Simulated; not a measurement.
# GaMn3C, PBE: a self-consistent calculation at fixed positions

Program: an electronic-structure code (development build), plane waves with its own PAW datasets. The cell matches entry 1008110 of the Crystallography Open Database, at 1.005 times its volume per atom.

## Input

Lengths are in Å, energies in eV and positions fractional. Keys for the starting density, mixing and convergence are left out.

```yaml
crystal:
  lattice:
    - [3.902513, 0.0, 0.0]
    - [0.0, 3.902513, 0.0]
    - [0.0, 0.0, 3.902513]
  atoms:
    - { symbol: Ga, position: [0.0, 0.0, 0.0] }
    - { symbol: Mn, position: [0.0, 0.5, 0.5] }
    - { symbol: Mn, position: [0.5, 0.0, 0.5] }
    - { symbol: Mn, position: [0.5, 0.5, 0.0] }
    - { symbol: C, position: [0.5, 0.5, 0.5] }
kpoints:
  mp_grid: { grid: [5, 5, 5], shift: [0.5, 0.5, 0.5] }
magnetization:
  spin_polarized: false
scf:
  occupations: { method: fermi_dirac }
  lower_state_search: "off"
hamiltonian:
  pseudopotentials: { kind: paw }
  xc: pbe
basis:
  ecutwfc: 420
```

## Result

- Free energy: -15730.3659 eV per cell, -3146.0732 eV per atom (its zero depends on the PAW datasets)
- Energy extrapolated to zero smearing: -15730.2041 eV per cell
- Valence electrons: 62
- k-points at the start of the run: 10
- Spin: not polarised

Electrons near each atom are the smooth valence density's integral over a sphere (radii in Å: Ga 1.40, Mn 1.40, C 1.06). The spheres may overlap, only waves up to 11 Å⁻¹ are summed, and the values aren't ionic charges.

| Atom | Electrons |
|---|---|
| Ga 1 | 12.13 |
| Mn 2 | 14.99 |
| Mn 3 | 14.99 |
| Mn 4 | 14.99 |
| C 5 | 4.23 |

Long-wave Fourier components of the smooth valence density, as its integral over the cell times exp(-iG·r), in electrons:

| h k l | d, Å | Re | Im |
|---|---|---|---|
| 0 0 1 | 3.902 | -4.56 | 0.00 |
| 0 1 0 | 3.902 | -4.56 | 0.00 |
| 1 0 0 | 3.902 | -4.56 | 0.00 |
| 0 1 1 | 2.760 | 0.93 | 0.00 |
| 0 1 -1 | 2.760 | 0.93 | 0.00 |
| 1 0 1 | 2.760 | 0.93 | 0.00 |
| 1 0 -1 | 2.760 | 0.93 | 0.00 |
| 1 1 0 | 2.760 | 0.93 | 0.00 |
| 1 -1 0 | 2.760 | 0.93 | 0.00 |
| 1 1 1 | 2.253 | 31.0 | 0.00 |
| 1 1 -1 | 2.253 | 31.0 | 0.00 |
| 1 -1 1 | 2.253 | 31.0 | 0.00 |
| 1 -1 -1 | 2.253 | 31.0 | 0.00 |
| 0 0 2 | 1.951 | 29.7 | 0.00 |

This state isn't known to be the ground state.
